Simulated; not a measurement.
# Cs3Cd4Cl12, a composed functional: a self-consistent calculation at fixed positions

Program: an electronic-structure code (development build), plane waves with its own PAW datasets. The cell is a crystal's, with a point defect. It was generated, and needn't be a real material.

## Input

Lengths are in Å, energies in eV and positions fractional. Keys for the starting density, mixing and convergence are left out.

```yaml
crystal:
  lattice:
    - [10.315459, 5.258962, 0.011764]
    - [-0.068979, 10.655882, 0.079061]
    - [-0.013883, 0.03953, 5.156651]
  atoms:
    - { symbol: Cs, position: [0.007599, 0.989108, 0.996623] }
    - { symbol: Cs, position: [0.984645, 0.516086, 0.998357] }
    - { symbol: Cs, position: [0.489095, 0.250705, 0.008219] }
    - { symbol: Cd, position: [0.243694, 0.125351, 0.499267] }
    - { symbol: Cd, position: [0.238957, 0.62486, 0.49081] }
    - { symbol: Cd, position: [0.735624, 0.369733, 0.511313] }
    - { symbol: Cd, position: [0.747259, 0.872644, 0.487452] }
    - { symbol: Cl, position: [0.001203, 0.254087, 0.48598] }
    - { symbol: Cl, position: [0.002712, 0.748967, 0.525496] }
    - { symbol: Cl, position: [0.490086, 0.999569, 0.488777] }
    - { symbol: Cl, position: [0.501495, 0.506309, 0.490989] }
    - { symbol: Cl, position: [0.254826, 0.363322, 0.517933] }
    - { symbol: Cl, position: [0.251405, 0.871477, 0.514049] }
    - { symbol: Cl, position: [0.741646, 0.131955, 0.499677] }
    - { symbol: Cl, position: [0.743879, 0.634041, 0.513271] }
    - { symbol: Cl, position: [0.249095, 0.136232, 0.009087] }
    - { symbol: Cl, position: [0.236622, 0.645996, 0.019442] }
    - { symbol: Cl, position: [0.750405, 0.378714, 0.996579] }
    - { symbol: Cl, position: [0.752536, 0.867934, 0.994812] }
kpoints:
  mp_grid: { grid: [2, 2, 4], shift: [0.5, 0.0, 0.5] }
magnetization:
  spin_polarized: false
scf:
  occupations: { method: fermi_dirac }
  lower_state_search: "off"
hamiltonian:
  pseudopotentials: { kind: paw }
  xc: { exchange: slater, correlation: pbe }
total_charge: -1
basis:
  ecutwfc: 420
```

## Result

- Free energy: -60909.0049 eV per cell, -3205.7371 eV per atom (its zero depends on the PAW datasets)
- Energy extrapolated to zero smearing: -60909.0049 eV per cell
- Valence electrons: 192
- k-points at the start of the run: 8
- Spin: not polarised

Electrons near each atom are the smooth valence density's integral over a sphere (radii in Å: Cs 1.40, Cd 1.40, Cl 1.28). The spheres may overlap, only waves up to 11 Å⁻¹ are summed, and the values aren't ionic charges.

| Atom | Electrons |
|---|---|
| Cs 1 | 6.66 |
| Cs 2 | 6.66 |
| Cs 3 | 6.66 |
| Cd 4 | 18.70 |
| Cd 5 | 18.67 |
| Cd 6 | 18.69 |
| Cd 7 | 18.63 |
| Cl 8 | 6.15 |
| Cl 9 | 6.18 |
| Cl 10 | 6.15 |
| Cl 11 | 6.16 |
| Cl 12 | 6.15 |
| Cl 13 | 6.13 |
| Cl 14 | 6.16 |
| Cl 15 | 6.13 |
| Cl 16 | 6.17 |
| Cl 17 | 6.17 |
| Cl 18 | 6.16 |
| Cl 19 | 6.16 |

Long-wave Fourier components of the smooth valence density, as its integral over the cell times exp(-iG·r), in electrons:

| h k l | d, Å | Re | Im |
|---|---|---|---|
| 1 0 0 | 10.349 | 7.77 | -0.71 |
| 0 1 0 | 9.524 | 0.31 | -6.05 |
| 1 1 0 | 9.423 | -0.60 | 8.66 |
| 1 -1 0 | 5.826 | 0.82 | -10.9 |
| 2 1 0 | 5.757 | -0.47 | -3.29 |
| 1 2 0 | 5.327 | -72.7 | -2.70 |
| 2 0 0 | 5.175 | -72.2 | -7.04 |
| 0 0 1 | 5.156 | -72.3 | -0.76 |
| 0 2 0 | 4.762 | -0.82 | -0.34 |
| 2 2 0 | 4.712 | 8.98 | 0.41 |
| 1 0 -1 | 4.625 | 8.22 | -0.82 |
| 1 0 1 | 4.606 | 5.11 | 1.69 |
| 0 1 1 | 4.565 | 0.54 | -4.97 |
| 1 1 1 | 4.544 | 0.76 | 5.18 |

This state isn't known to be the ground state.
